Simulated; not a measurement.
# Bi4Sc2, a composed functional: a self-consistent calculation at fixed positions

Program: an electronic-structure code (development build), plane waves with its own PAW datasets. The cell is a known structure type with other elements put in, then strained and with its atoms displaced. It was generated, and needn't be a real material.

## Input

Lengths are in Å, energies in eV and positions fractional. Keys for the starting density, mixing and convergence are left out.

```yaml
crystal:
  lattice:
    - [-0.043476, 4.425032, 4.464306]
    - [4.291291, 0.066392, 4.354438]
    - [4.30311, 4.326984, 0.054573]
  atoms:
    - { symbol: Bi, position: [0.640374, 0.640212, 0.609648] }
    - { symbol: Bi, position: [0.098959, 0.654425, 0.631832] }
    - { symbol: Bi, position: [0.64877, 0.582733, 0.113901] }
    - { symbol: Bi, position: [0.625225, 0.132913, 0.643488] }
    - { symbol: Sc, position: [0.968668, 0.019141, 0.032495] }
    - { symbol: Sc, position: [0.217895, 0.231765, 0.256376] }
kpoints:
  mp_grid: { grid: [4, 4, 4], shift: [0.5, 0.0, 0.0] }
magnetization:
  spin_polarized: false
scf:
  occupations: { method: cold, width: 0.1355 }
  lower_state_search: "off"
hamiltonian:
  pseudopotentials: { kind: paw }
  xc: { exchange: r2scan, correlation: pbe }
basis:
  ecutwfc: 500
```

## Result

- Free energy: -53915.3645 eV per cell, -8985.8941 eV per atom (its zero depends on the PAW datasets)
- Energy extrapolated to zero smearing: -53915.3659 eV per cell
- Valence electrons: 82
- k-points at the start of the run: 32
- Spin: not polarised

Electrons near each atom are the smooth valence density's integral over a sphere (radii in Å: Bi 1.40, Sc 1.40). The spheres may overlap, only waves up to 11 Å⁻¹ are summed, and the values aren't ionic charges.

| Atom | Electrons |
|---|---|
| Bi 1 | 12.98 |
| Bi 2 | 12.97 |
| Bi 3 | 13.00 |
| Bi 4 | 12.99 |
| Sc 5 | 9.27 |
| Sc 6 | 9.25 |

Long-wave Fourier components of the smooth valence density, as its integral over the cell times exp(-iG·r), in electrons:

| h k l | d, Å | Re | Im |
|---|---|---|---|
| 1 0 0 | 5.116 | -2.88 | 13.1 |
| 1 1 1 | 5.048 | -9.67 | -9.46 |
| 0 0 1 | 4.966 | -7.12 | 6.98 |
| 0 1 0 | 4.948 | -6.62 | 6.05 |
| 1 1 0 | 4.380 | 0.39 | -1.69 |
| 1 0 1 | 4.340 | -1.58 | -1.43 |
| 0 1 1 | 4.319 | -4.55 | -3.70 |
| 2 1 1 | 3.143 | 12.1 | 3.17 |
| 1 0 -1 | 3.094 | 12.2 | 3.60 |
| 1 -1 0 | 3.072 | 12.1 | -3.86 |
| 1 2 1 | 3.056 | 11.0 | 5.68 |
| 1 1 2 | 3.051 | 11.8 | -5.76 |
| 0 1 -1 | 3.026 | 12.3 | -3.25 |
| 2 1 0 | 2.674 | 12.8 | 15.3 |

This state isn't known to be the ground state.
